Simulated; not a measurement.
# Zr2Br2, HSE06: a self-consistent calculation at fixed positions

Program: an electronic-structure code (development build), plane waves with its own PAW datasets. The cell is strained, with displaced atoms. It was generated, and needn't be a real material.

## Input

Lengths are in Å, energies in eV and positions fractional. Keys for the starting density, mixing and convergence are left out.

```yaml
crystal:
  lattice:
    - [3.637444, 0.031926, -0.004783]
    - [-1.791073, 3.112779, -0.023223]
    - [-1.822282, 0.947948, 9.615756]
  atoms:
    - { symbol: Zr, position: [0.146836, 0.792169, 0.615529] }
    - { symbol: Zr, position: [0.785936, 0.219004, 0.362217] }
    - { symbol: Br, position: [0.413575, 0.60551, 0.172742] }
    - { symbol: Br, position: [0.636868, 0.396629, 0.814853] }
kpoints:
  mp_grid: { grid: [4, 4, 1], shift: [0, 0, 0] }
magnetization:
  spin_polarized: false
scf:
  occupations: { method: fermi_dirac, width: 0.0187 }
hamiltonian:
  pseudopotentials: { kind: paw }
  xc: hse06
basis:
  ecutwfc: 420
```

## Result

The hybrid ran on the mesh above. Its free energy and density were then corrected to a 6×6×2 mesh, by adding the change that a PBE run showed between the two meshes.

- Free energy: -13946.3158 eV per cell, -3486.5789 eV per atom (its zero depends on the PAW datasets)
- Valence electrons: 38
- k-points at the start of the run: 10
- Spin: not polarised

Electrons near each atom are the smooth valence density's integral over a sphere (radii in Å: Zr 1.40, Br 1.40). The spheres may overlap, only waves up to 11 Å⁻¹ are summed, and the values aren't ionic charges.

| Atom | Electrons |
|---|---|
| Zr 1 | 9.79 |
| Zr 2 | 9.82 |
| Br 3 | 6.19 |
| Br 4 | 6.16 |

Long-wave Fourier components of the smooth valence density, as its integral over the cell times exp(-iG·r), in electrons:

| h k l | d, Å | Re | Im |
|---|---|---|---|
| 0 0 1 | 9.621 | -9.92 | -0.86 |
| 0 0 2 | 4.811 | -6.24 | -0.46 |
| 0 0 3 | 3.207 | 2.58 | 1.14 |
| 1 0 0 | 3.146 | 0.47 | 1.89 |
| 0 1 0 | 3.115 | -2.00 | -0.07 |
| 1 0 -1 | 3.102 | -9.75 | -1.93 |
| 1 -1 -1 | 3.100 | -3.33 | 1.17 |
| 1 -1 0 | 3.054 | -7.76 | -2.47 |
| 0 1 1 | 3.047 | -8.85 | -0.31 |
| 1 0 1 | 2.890 | -1.16 | 1.63 |
| 0 1 -1 | 2.887 | 1.10 | -0.39 |
| 1 -1 -2 | 2.858 | 2.32 | 1.80 |
| 1 0 -2 | 2.790 | 14.1 | -0.48 |
| 1 -1 1 | 2.752 | 14.3 | 2.66 |

This state isn't known to be the ground state.
